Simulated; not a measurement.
# Se4In2Zn, PBEsol: a self-consistent calculation at fixed positions

Program: an electronic-structure code (development build), plane waves with its own PAW datasets. The cell is a slab in vacuum. It was generated, and needn't be a real material.

## Input

Lengths are in Å, energies in eV and positions fractional. Keys for the starting density, mixing and convergence are left out.

```yaml
crystal:
  lattice:
    - [5.744799, 0.0, 0.0]
    - [-0.077568, -5.950459, 0.0]
    - [0.0, 0.0, 17.595297]
  atoms:
    - { symbol: Se, position: [0.456886, 0.038648, 0.025757] }
    - { symbol: Se, position: [0.427044, 0.556561, 0.211849] }
    - { symbol: Se, position: [0.936245, 0.588249, 0.03968] }
    - { symbol: Se, position: [8.0e-05, 0.077969, 0.209328] }
    - { symbol: In, position: [0.71466, 0.825029, 0.292332] }
    - { symbol: Zn, position: [0.193071, 0.836472, 0.118644] }
    - { symbol: In, position: [0.714564, 0.315573, 0.130584] }
kpoints:
  mp_grid: { grid: [3, 3, 1], shift: [0.5, 0.0, 0.0] }
magnetization:
  spin_polarized: false
scf:
  occupations: { method: fermi_dirac }
  lower_state_search: "off"
hamiltonian:
  pseudopotentials: { kind: paw }
  xc: pbesol
basis:
  ecutwfc: 420
```

## Result

- Free energy: -36028.6182 eV per cell, -5146.9455 eV per atom (its zero depends on the PAW datasets)
- Energy extrapolated to zero smearing: -36028.5170 eV per cell
- Valence electrons: 102
- k-points at the start of the run: 5
- Spin: not polarised

Electrons near each atom are the smooth valence density's integral over a sphere (radii in Å: Se 1.40, In 1.40, Zn 1.40). The spheres may overlap, only waves up to 11 Å⁻¹ are summed, and the values aren't ionic charges.

| Atom | Electrons |
|---|---|
| Se 1 | 14.72 |
| Se 2 | 14.93 |
| Se 3 | 14.82 |
| Se 4 | 15.03 |
| In 5 | 11.33 |
| Zn 6 | 11.21 |
| In 7 | 11.43 |

Long-wave Fourier components of the smooth valence density, as the integral over the cell of the density times exp(-iG·r), in electrons:

| h k l | d, Å | Re | Im |
|---|---|---|---|
| 0 0 1 | 17.595 | 52.8 | -66.6 |
| 0 0 2 | 8.798 | -9.19 | -43.7 |
| 0 1 0 | 5.950 | 6.99 | 11.2 |
| 0 0 3 | 5.865 | -3.54 | -2.95 |
| 1 0 0 | 5.744 | -0.21 | 6.54 |
| 0 1 1 | 5.637 | 9.50 | -2.86 |
| 0 1 -1 | 5.637 | -6.10 | 4.49 |
| 1 0 1 | 5.461 | 7.01 | -3.59 |
| 1 0 -1 | 5.461 | -4.11 | -1.86 |
| 0 1 2 | 4.929 | -3.73 | 0.59 |
| 0 1 -2 | 4.929 | 3.62 | -4.33 |
| 1 0 2 | 4.810 | -6.10 | -8.63 |
| 1 0 -2 | 4.810 | 5.90 | 1.91 |
| 0 0 4 | 4.399 | 17.3 | -5.67 |

This state isn't known to be the ground state.
